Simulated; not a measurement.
# Cr2Sb2, r2SCAN: a self-consistent calculation at fixed positions

Program: an electronic-structure code (development build), plane waves with its own PAW datasets. The cell is a known structure type with other elements put in, at an estimated volume. It was generated, and needn't be a real material.

## Input

Lengths are in Å, energies in eV and positions fractional. Keys for the starting density, mixing and convergence are left out.

```yaml
crystal:
  lattice:
    - [0.0, 6.084574, 6.084574]
    - [3.042287, 0.0, 3.042287]
    - [3.042287, 3.042287, 0.0]
  atoms:
    - { symbol: Cr, position: [0.0, 0.0, 0.0], spin: 3.0 }
    - { symbol: Cr, position: [0.5, 0.0, 0.0], spin: 3.0 }
    - { symbol: Sb, position: [0.125, 0.25, 0.25] }
    - { symbol: Sb, position: [0.625, 0.25, 0.25] }
kpoints:
  mp_grid: { grid: [3, 5, 5], shift: [0.0, 0.0, 0.0] }
magnetization:
  spin_polarized: true
scf:
  occupations: { method: fermi_dirac }
hamiltonian:
  pseudopotentials: { kind: paw }
  xc: r2scan
basis:
  ecutwfc: 500
```

## Result

- Free energy: -19762.2786 eV per cell, -4940.5697 eV per atom (its zero depends on the PAW datasets)
- Energy extrapolated to zero smearing: -19762.2536 eV per cell
- Valence electrons: 58
- k-points at the start of the run: 24
- Spin: collinear
- Total spin moment of the cell: about 6.0 μB

Electrons near each atom are the smooth valence density's integral over a sphere (radii in Å: Cr 1.40, Sb 1.40). The spheres may overlap, only waves up to 11 Å⁻¹ are summed, and the values aren't ionic charges. The spin moments are the program's own, from other spheres that don't overlap.

| Atom | Electrons | Spin moment, μB |
|---|---|---|
| Cr 1 | 13.12 | 3.31 |
| Cr 2 | 13.12 | 3.31 |
| Sb 3 | 13.30 | -0.31 |
| Sb 4 | 13.30 | -0.31 |

Long-wave Fourier components of the smooth valence density, as the integral over the cell of the density times exp(-iG·r), in electrons:

| h k l | d, Å | Re | Im |
|---|---|---|---|
| 0 0 1 | 3.513 | 20.5 | -20.1 |
| 0 1 0 | 3.513 | 20.5 | -20.1 |
| 2 0 0 | 3.513 | 20.5 | -20.1 |
| 2 1 1 | 3.513 | 20.5 | 20.1 |
| 0 1 1 | 3.042 | 0.92 | 0.00 |
| 2 0 1 | 3.042 | 0.92 | 0.00 |
| 2 1 0 | 3.042 | 0.92 | 0.00 |
| 0 1 -1 | 2.151 | 27.1 | 0.00 |
| 2 0 -1 | 2.151 | 27.2 | 0.00 |
| 2 1 2 | 2.151 | 27.1 | 0.00 |
| 2 2 1 | 2.151 | 27.1 | 0.00 |
| 2 -1 0 | 2.151 | 27.2 | 0.00 |
| 4 1 1 | 2.151 | 27.1 | 0.00 |
| 2 1 -1 | 1.835 | 12.1 | -10.3 |

This state isn't known to be the ground state.
